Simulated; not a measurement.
# Te6B2, a composed functional: a self-consistent calculation at fixed positions

Program: an electronic-structure code (development build), plane waves with its own PAW datasets. The cell is a known structure type with other elements put in, at an estimated volume, with no exact symmetry. It was generated, and needn't be a real material.

## Input

Lengths are in Å, energies in eV and positions fractional. Keys for the starting density, mixing and convergence are left out.

```yaml
crystal:
  lattice:
    - [6.72815399, 0.04880281, 0.06362158]
    - [-3.32181328, 5.5530253, 0.01436229]
    - [0.06817052, 0.05712863, 7.14760769]
  atoms:
    - { symbol: Te, position: [0.331451, 0.009017, 0.26426] }
    - { symbol: Te, position: [0.311669, 0.317882, 0.739632] }
    - { symbol: Te, position: [0.965369, 0.306935, 0.295747] }
    - { symbol: Te, position: [0.680715, 0.997067, 0.754313] }
    - { symbol: Te, position: [0.665576, 0.652873, 0.243217] }
    - { symbol: Te, position: [0.987623, 0.672599, 0.762276] }
    - { symbol: B, position: [0.336305, 0.654648, 0.247741] }
    - { symbol: B, position: [0.632923, 0.332642, 0.757797] }
kpoints:
  mp_grid: { grid: [3, 3, 3], shift: [0.5, 0.0, 0.0] }
magnetization:
  spin_polarized: false
scf:
  occupations: { method: gaussian, width: 0.1099 }
  lower_state_search: "off"
hamiltonian:
  pseudopotentials: { kind: paw }
  xc: { exchange: r2scan, correlation: pbe }
basis:
  ecutwfc: 500
```

## Result

- Free energy: -42273.5429 eV per cell, -5284.1929 eV per atom (its zero depends on the PAW datasets)
- Energy extrapolated to zero smearing: -42273.5212 eV per cell
- Valence electrons: 102
- k-points at the start of the run: 14
- Spin: not polarised

Electrons near each atom are the smooth valence density's integral over a sphere (radii in Å: Te 1.40, B 1.15). The spheres may overlap, only waves up to 11 Å⁻¹ are summed, and the values aren't ionic charges.

| Atom | Electrons |
|---|---|
| Te 1 | 13.92 |
| Te 2 | 14.03 |
| Te 3 | 13.88 |
| Te 4 | 13.90 |
| Te 5 | 13.96 |
| Te 6 | 13.94 |
| B 7 | 2.46 |
| B 8 | 2.59 |

Long-wave Fourier components of the smooth valence density, as its integral over the cell times exp(-iG·r), in electrons:

| h k l | d, Å | Re | Im |
|---|---|---|---|
| 0 0 1 | 7.146 | -3.99 | 0.61 |
| 1 0 0 | 5.798 | -0.40 | 3.30 |
| 1 -1 0 | 5.723 | 1.12 | -1.51 |
| 0 1 0 | 5.576 | 0.15 | -2.51 |
| 1 0 1 | 4.557 | -3.62 | 4.61 |
| 1 -1 1 | 4.484 | 2.78 | -0.46 |
| 1 -1 -1 | 4.450 | 0.30 | -4.74 |
| 1 0 -1 | 4.449 | -0.55 | -0.93 |
| 0 1 1 | 4.431 | 1.81 | 5.68 |
| 0 1 -1 | 4.362 | -1.83 | 4.61 |
| 0 0 2 | 3.573 | -64.7 | 7.68 |
| 2 -1 0 | 3.363 | -28.3 | -1.75 |
| 1 1 0 | 3.274 | -24.8 | -2.33 |
| 1 -2 0 | 3.234 | -27.8 | 1.09 |

This state isn't known to be the ground state.
